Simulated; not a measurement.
# Pb8F7H4I4, r2SCAN: a self-consistent calculation at fixed positions

Program: an electronic-structure code (development build), plane waves with its own PAW datasets. The cell is a crystal's, with a point defect. It was generated, and needn't be a real material.

## Input

Lengths are in Å, energies in eV and positions fractional. Keys for the starting density, mixing and convergence are left out.

```yaml
crystal:
  lattice:
    - [0.102076, 8.057883, -0.024434]
    - [6.878154, -1.929079, 0.046947]
    - [3.39966, 4.097763, -9.123512]
  atoms:
    - { symbol: Pb, position: [0.10094, 0.302918, 0.455191] }
    - { symbol: Pb, position: [0.596314, 0.308539, 0.463154] }
    - { symbol: Pb, position: [0.401723, 0.694124, 0.542476] }
    - { symbol: Pb, position: [0.908624, 0.700241, 0.534382] }
    - { symbol: Pb, position: [0.402109, 0.329162, 0.858627] }
    - { symbol: Pb, position: [0.898065, 0.327922, 0.860362] }
    - { symbol: Pb, position: [0.092645, 0.676146, 0.141366] }
    - { symbol: Pb, position: [0.600644, 0.668724, 0.143964] }
    - { symbol: F, position: [0.064266, 0.493835, 0.615534] }
    - { symbol: F, position: [0.566947, 0.500396, 0.609613] }
    - { symbol: F, position: [0.929163, 0.501661, 0.390564] }
    - { symbol: F, position: [0.283896, 0.481175, 0.173314] }
    - { symbol: F, position: [0.784962, 0.478028, 0.170179] }
    - { symbol: F, position: [0.211483, 0.522866, 0.827908] }
    - { symbol: F, position: [0.720605, 0.523032, 0.825442] }
    - { symbol: H, position: [0.292873, 0.381779, 0.118021] }
    - { symbol: H, position: [0.78868, 0.38183, 0.117652] }
    - { symbol: H, position: [0.215556, 0.620418, 0.880003] }
    - { symbol: H, position: [0.708908, 0.615182, 0.885565] }
    - { symbol: I, position: [0.359929, 0.981338, 0.7682] }
    - { symbol: I, position: [0.86619, 0.985534, 0.769377] }
    - { symbol: I, position: [0.133864, 0.012907, 0.235827] }
    - { symbol: I, position: [0.638487, 0.01331, 0.232122] }
kpoints:
  mp_grid: { grid: [3, 3, 2], shift: [0.5, 0.5, 0.5] }
magnetization:
  spin_polarized: false
scf:
  occupations: { method: gaussian, width: 0.1581 }
  lower_state_search: "off"
hamiltonian:
  pseudopotentials: { kind: paw }
  xc: r2scan
total_charge: 1
basis:
  ecutwfc: 500
```

## Result

- Free energy: -131211.2460 eV per cell, -5704.8368 eV per atom (its zero depends on the PAW datasets)
- Energy extrapolated to zero smearing: -131211.1856 eV per cell
- Valence electrons: 232
- k-points at the start of the run: 9
- Spin: not polarised

Electrons near each atom are the smooth valence density's integral over a sphere (radii in Å: Pb 1.40, F 0.96, H 0.66, I 1.40). The spheres may overlap, only waves up to 11 Å⁻¹ are summed, and the values aren't ionic charges.

| Atom | Electrons |
|---|---|
| Pb 1 | 11.90 |
| Pb 2 | 11.93 |
| Pb 3 | 11.89 |
| Pb 4 | 11.92 |
| Pb 5 | 11.98 |
| Pb 6 | 12.00 |
| Pb 7 | 11.99 |
| Pb 8 | 11.99 |
| F 9 | 6.76 |
| F 10 | 6.77 |
| F 11 | 6.77 |
| F 12 | 6.85 |
| F 13 | 6.89 |
| F 14 | 6.87 |
| F 15 | 6.86 |
| H 16 | 0.92 |
| H 17 | 1.03 |
| H 18 | 1.01 |
| H 19 | 0.93 |
| I 20 | 15.14 |
| I 21 | 15.15 |
| I 22 | 15.17 |
| I 23 | 15.15 |

Long-wave Fourier components of the smooth valence density, as its integral over the cell times exp(-iG·r), in electrons:

| h k l | d, Å | Re | Im |
|---|---|---|---|
| 0 0 1 | 9.131 | -10.8 | 3.87 |
| 1 0 1 | 7.418 | -1.48 | -5.37 |
| 1 0 0 | 6.868 | 7.32 | 2.96 |
| 0 1 0 | 6.493 | -26.9 | 0.88 |
| 0 1 1 | 6.419 | 20.4 | -4.29 |
| 1 -1 0 | 5.959 | -4.70 | -3.95 |
| 1 -1 1 | 5.229 | 1.43 | 4.22 |
| 1 0 2 | 5.055 | -1.59 | 7.96 |
| 1 -1 -1 | 4.782 | 5.09 | -0.15 |
| 0 1 -1 | 4.605 | -1.41 | 4.01 |
| 1 1 1 | 4.602 | 2.82 | 6.32 |
| 0 0 2 | 4.565 | -34.7 | -4.66 |
| 1 0 -1 | 4.554 | -6.30 | 3.01 |
| 0 1 2 | 4.526 | -1.44 | 5.80 |

This state isn't known to be the ground state.
